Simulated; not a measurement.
# Y2Mo, PBE with spin-orbit coupling: a self-consistent calculation at fixed positions

Program: an electronic-structure code (development build), plane waves with its own PAW datasets. The cell is a known structure type with other elements put in, at an estimated volume. It was generated, and needn't be a real material.

## Input

Lengths are in Å, energies in eV and positions fractional. Keys for the starting density, mixing and convergence are left out.

```yaml
crystal:
  lattice:
    - [0.0, 3.523568, 0.0]
    - [3.523568, 0.0, 0.0]
    - [1.761784, 1.761784, -5.055554]
  atoms:
    - { symbol: "Y", position: [0.328, 0.328, 0.344] }
    - { symbol: "Y", position: [0.672, 0.672, 0.656] }
    - { symbol: Mo, position: [0.0, 0.0, 0.0], spin: 2, spin_axis: [-0.92404, 0.35806, -0.13396] }
kpoints:
  mp_grid: { grid: [5, 5, 4], shift: [0.0, 0.0, 0.0] }
magnetization:
  noncollinear: true
  spin_orbit: true
scf:
  occupations: { method: cold, width: 0.1727 }
hamiltonian:
  pseudopotentials: { kind: paw_fr }
  xc: pbe
basis:
  ecutwfc: 420
```

## Result

- Free energy: -12653.5965 eV per cell, -4217.8655 eV per atom (its zero depends on the PAW datasets)
- Energy extrapolated to zero smearing: -12653.5960 eV per cell
- Valence electrons: 36
- k-points at the start of the run: 51
- Spin: spinor wavefunctions, with every site's spin moment under 0.01 μB

Electrons near each atom are the smooth valence density's integral over a sphere (radii in Å: Y 1.40, Mo 1.40). The spheres may overlap, only waves up to 11 Å⁻¹ are summed, and the values aren't ionic charges.

| Atom | Electrons |
|---|---|
| Y 1 | 9.28 |
| Y 2 | 9.28 |
| Mo 3 | 12.55 |

Long-wave Fourier components of the smooth valence density, as its integral over the cell times exp(-iG·r), in electrons:

| h k l | d, Å | Re | Im |
|---|---|---|---|
| 0 0 1 | 5.056 | 2.15 | 0.00 |
| 0 1 0 | 3.327 | 2.96 | 0.00 |
| 0 1 1 | 3.327 | 2.96 | 0.00 |
| 1 0 0 | 3.327 | 2.96 | 0.00 |
| 1 0 1 | 3.327 | 2.96 | 0.00 |
| 0 0 2 | 2.528 | 2.86 | 0.00 |
| 1 1 1 | 2.491 | 14.4 | 0.00 |
| 1 -1 0 | 2.491 | 14.4 | 0.00 |
| 0 1 2 | 2.436 | 13.9 | 0.00 |
| 0 1 -1 | 2.436 | 13.9 | 0.00 |
| 1 0 2 | 2.436 | 13.9 | 0.00 |
| 1 0 -1 | 2.436 | 13.9 | 0.00 |
| 1 1 0 | 2.235 | 1.30 | 0.00 |
| 1 1 2 | 2.235 | 1.30 | 0.00 |

This state isn't known to be the ground state.
